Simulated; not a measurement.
# Nb2Cu4Se8K2, PBE: a self-consistent calculation at fixed positions

Program: an electronic-structure code (development build), plane waves with its own PAW datasets. The cell is a slab in vacuum. It was generated, and needn't be a real material.

## Input

Lengths are in Å, energies in eV and positions fractional. Keys for the starting density, mixing and convergence are left out.

```yaml
crystal:
  lattice:
    - [9.952043, 0.0, 0.0]
    - [1.585946, -5.224663, 0.0]
    - [0.0, 0.0, 20.06530264]
  atoms:
    - { symbol: Nb, position: [0.237719, 0.371819, 0.44973576] }
    - { symbol: Nb, position: [0.76313, 0.60667, 0.64124274] }
    - { symbol: Cu, position: [0.994867, 0.471007, 0.54435163] }
    - { symbol: Cu, position: [0.008211, 0.467224, 0.3571881] }
    - { symbol: Se, position: [0.002977, 0.738933, 0.44982776] }
    - { symbol: Se, position: [0.985981, 0.733596, 0.63472506] }
    - { symbol: K, position: [0.630638, 0.923961, 0.4463584] }
    - { symbol: K, position: [0.370286, 0.544276, 0.64174879] }
    - { symbol: Se, position: [0.435894, 0.524258, 0.44661843] }
    - { symbol: Se, position: [0.567966, 0.954969, 0.64023464] }
    - { symbol: Cu, position: [0.210562, 0.872129, 0.4569105] }
    - { symbol: Cu, position: [0.793745, 0.092175, 0.643724] }
    - { symbol: Se, position: [0.217096, 0.150199, 0.55135936] }
    - { symbol: Se, position: [0.767657, 0.365162, 0.54374757] }
    - { symbol: Se, position: [0.21707, 0.145127, 0.356276] }
    - { symbol: Se, position: [0.768377, 0.370252, 0.35998939] }
kpoints:
  mp_grid: { grid: [2, 4, 1], shift: [0.0, 0.5, 0.0] }
magnetization:
  spin_polarized: false
scf:
  occupations: { method: fermi_dirac }
hamiltonian:
  pseudopotentials: { kind: paw }
  xc: pbe
basis:
  ecutwfc: 420
efield:
  axis: 3
  dipole_correction: true
  amplitude: 0.234
```

## Result

- Free energy: -82439.3236 eV per cell, -5152.4577 eV per atom (its zero depends on the PAW datasets)
- Energy extrapolated to zero smearing: -82439.1435 eV per cell
- Valence electrons: 248
- k-points at the start of the run: 4
- Spin: not polarised

Electrons near each atom are the smooth valence density's integral over a sphere (radii in Å: Nb 1.40, Cu 1.40, Se 1.40, K 1.40). The spheres may overlap, only waves up to 11 Å⁻¹ are summed, and the values aren't ionic charges.

| Atom | Electrons |
|---|---|
| Nb 1 | 11.66 |
| Nb 2 | 11.52 |
| Cu 3 | 18.76 |
| Cu 4 | 18.48 |
| Se 5 | 15.14 |
| Se 6 | 15.17 |
| K 7 | 7.81 |
| K 8 | 7.80 |
| Se 9 | 15.15 |
| Se 10 | 15.20 |
| Cu 11 | 18.72 |
| Cu 12 | 18.60 |
| Se 13 | 15.20 |
| Se 14 | 15.15 |
| Se 15 | 15.27 |
| Se 16 | 14.75 |

Long-wave Fourier components of the smooth valence density, as its integral over the cell times exp(-iG·r), in electrons:

| h k l | d, Å | Re | Im |
|---|---|---|---|
| 0 0 1 | 20.065 | -195 | 8.50 |
| 0 0 2 | 10.033 | 73.8 | -6.78 |
| 1 0 0 | 9.523 | 49.2 | 1.59 |
| 1 0 1 | 8.603 | -72.1 | -2.06 |
| 1 0 -1 | 8.603 | -6.21 | 18.5 |
| 1 0 2 | 6.907 | 61.2 | -20.8 |
| 1 0 -2 | 6.907 | -28.9 | -36.4 |
| 0 0 3 | 6.688 | 30.6 | -6.06 |
| 1 0 3 | 5.473 | -28.4 | 49.4 |
| 1 0 -3 | 5.473 | 36.8 | 32.1 |
| 1 1 0 | 5.272 | -24.9 | -7.45 |
| 0 1 0 | 5.225 | -27.7 | -8.76 |
| 1 1 1 | 5.098 | -6.65 | 8.29 |
| 1 1 -1 | 5.098 | 39.8 | 5.16 |

This state isn't known to be the ground state.
